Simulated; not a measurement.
# FeF6Rb2Na, PBE: a self-consistent calculation at fixed positions

Program: an electronic-structure code (development build), plane waves with its own PAW datasets. The cell is disordered. It was generated, and needn't be a real material.

## Input

Lengths are in Å, energies in eV and positions fractional. Keys for the starting density, mixing and convergence are left out.

```yaml
crystal:
  lattice:
    - [4.625263, -0.174104, 0.413412]
    - [1.056502, 5.505209, 0.51492]
    - [0.715629, 0.715241, 6.551867]
  atoms:
    - { symbol: Fe, position: [0.062215, 0.706195, 0.252351] }
    - { symbol: F, position: [0.180193, 0.815947, 0.740213] }
    - { symbol: F, position: [0.415721, 0.149211, 0.344526] }
    - { symbol: F, position: [0.952743, 0.735853, 0.573794] }
    - { symbol: F, position: [0.204302, 0.573865, 0.938411] }
    - { symbol: F, position: [0.489602, 0.336567, 0.966723] }
    - { symbol: F, position: [0.028045, 0.059842, 0.592621] }
    - { symbol: Rb, position: [0.619073, 0.8664, 0.929699] }
    - { symbol: Rb, position: [0.525563, 0.474312, 0.551514] }
    - { symbol: Na, position: [0.031959, 0.219134, 0.149294] }
kpoints:
  mp_grid: { grid: [4, 4, 3], shift: [0.5, 0.5, 0.5] }
magnetization:
  spin_polarized: false
scf:
  occupations: { method: fermi_dirac }
  lower_state_search: "off"
hamiltonian:
  pseudopotentials: { kind: paw }
  xc: pbe
basis:
  ecutwfc: 420
```

## Result

- Free energy: -17341.3476 eV per cell, -1734.1348 eV per atom (its zero depends on the PAW datasets)
- Energy extrapolated to zero smearing: -17341.0628 eV per cell
- Valence electrons: 85
- k-points at the start of the run: 24
- Spin: not polarised

Electrons near each atom are the smooth valence density's integral over a sphere (radii in Å: Fe 1.40, F 0.96, Rb 1.40, Na 1.40). The spheres may overlap, only waves up to 11 Å⁻¹ are summed, and the values aren't ionic charges.

| Atom | Electrons |
|---|---|
| Fe 1 | 15.02 |
| F 2 | 6.63 |
| F 3 | 6.62 |
| F 4 | 6.67 |
| F 5 | 6.64 |
| F 6 | 6.68 |
| F 7 | 6.59 |
| Rb 8 | 7.52 |
| Rb 9 | 7.52 |
| Na 10 | 8.29 |

Long-wave Fourier components of the smooth valence density, as its integral over the cell times exp(-iG·r), in electrons:

| h k l | d, Å | Re | Im |
|---|---|---|---|
| 0 0 1 | 6.386 | 1.11 | -4.15 |
| 0 1 0 | 5.455 | -1.64 | 11.7 |
| 0 1 1 | 4.607 | -10.9 | -1.67 |
| 1 0 0 | 4.527 | 14.0 | -16.0 |
| 1 0 1 | 4.015 | -9.52 | -11.5 |
| 0 1 -1 | 3.803 | 0.63 | -5.29 |
| 1 1 0 | 3.713 | 8.18 | 21.1 |
| 1 1 1 | 3.658 | -0.60 | 13.3 |
| 1 0 -1 | 3.438 | -3.16 | 5.51 |
| 1 -1 0 | 3.292 | 1.66 | -15.0 |
| 0 0 2 | 3.193 | -0.19 | -4.23 |
| 0 1 2 | 3.020 | -8.47 | -13.5 |
| 1 -1 1 | 2.929 | -11.9 | 20.6 |
| 1 -1 -1 | 2.923 | -2.48 | 9.01 |

This state isn't known to be the ground state.
